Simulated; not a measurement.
# Sn2, r2SCAN: a self-consistent calculation at fixed positions

Program: an electronic-structure code (development build), plane waves with its own PAW datasets. The cell is a known structure type with other elements put in, at an estimated volume. It was generated, and needn't be a real material.

## Input

Lengths are in Å, energies in eV and positions fractional. Keys for the starting density, mixing and convergence are left out.

```yaml
crystal:
  lattice:
    - [3.358363, 0.0, 0.0]
    - [-1.679182, 2.90843, 0.0]
    - [0.0, 0.0, 5.263391]
  atoms:
    - { symbol: Sn, position: [0.33333, 0.66667, 0.25] }
    - { symbol: Sn, position: [0.66666, 0.33333, 0.75] }
kpoints:
  mp_grid: { grid: [6, 6, 4], shift: [0.0, 0.0, 0.0] }
magnetization:
  spin_polarized: false
scf:
  occupations: { method: fermi_dirac, width: 0.0268 }
  lower_state_search: "off"
hamiltonian:
  pseudopotentials: { kind: paw }
  xc: r2scan
basis:
  ecutwfc: 500
```

## Result

- Free energy: -12076.7469 eV per cell, -6038.3734 eV per atom (its zero depends on the PAW datasets)
- Energy extrapolated to zero smearing: -12076.7453 eV per cell
- Valence electrons: 28
- k-points at the start of the run: 21
- Spin: not polarised

Electrons near each atom are the smooth valence density's integral over a sphere (radii in Å: Sn 1.40). The spheres may overlap, only waves up to 11 Å⁻¹ are summed, and the values aren't ionic charges.

| Atom | Electrons |
|---|---|
| Sn 1 | 12.15 |
| Sn 2 | 12.15 |

Long-wave Fourier components of the smooth valence density, as its integral over the cell times exp(-iG·r), in electrons:

| h k l | d, Å | Re | Im |
|---|---|---|---|
| 1 0 0 | 2.908 | -7.91 | 0.00 |
| 1 -1 0 | 2.908 | -7.91 | 0.00 |
| 0 1 0 | 2.908 | -7.91 | 0.00 |
| 0 0 2 | 2.632 | -14.3 | 0.00 |
| 1 0 1 | 2.546 | -12.0 | 0.00 |
| 1 0 -1 | 2.546 | 12.0 | 0.00 |
| 1 -1 1 | 2.546 | 12.0 | 0.00 |
| 1 -1 -1 | 2.546 | -12.0 | 0.00 |
| 0 1 1 | 2.546 | 12.0 | 0.00 |
| 0 1 -1 | 2.546 | -12.0 | 0.00 |
| 0 1 2 | 1.951 | 5.04 | 0.00 |
| 0 1 -2 | 1.951 | 5.04 | 0.00 |
| 1 0 2 | 1.951 | 5.04 | 0.00 |
| 1 0 -2 | 1.951 | 5.04 | 0.00 |

This state isn't known to be the ground state.
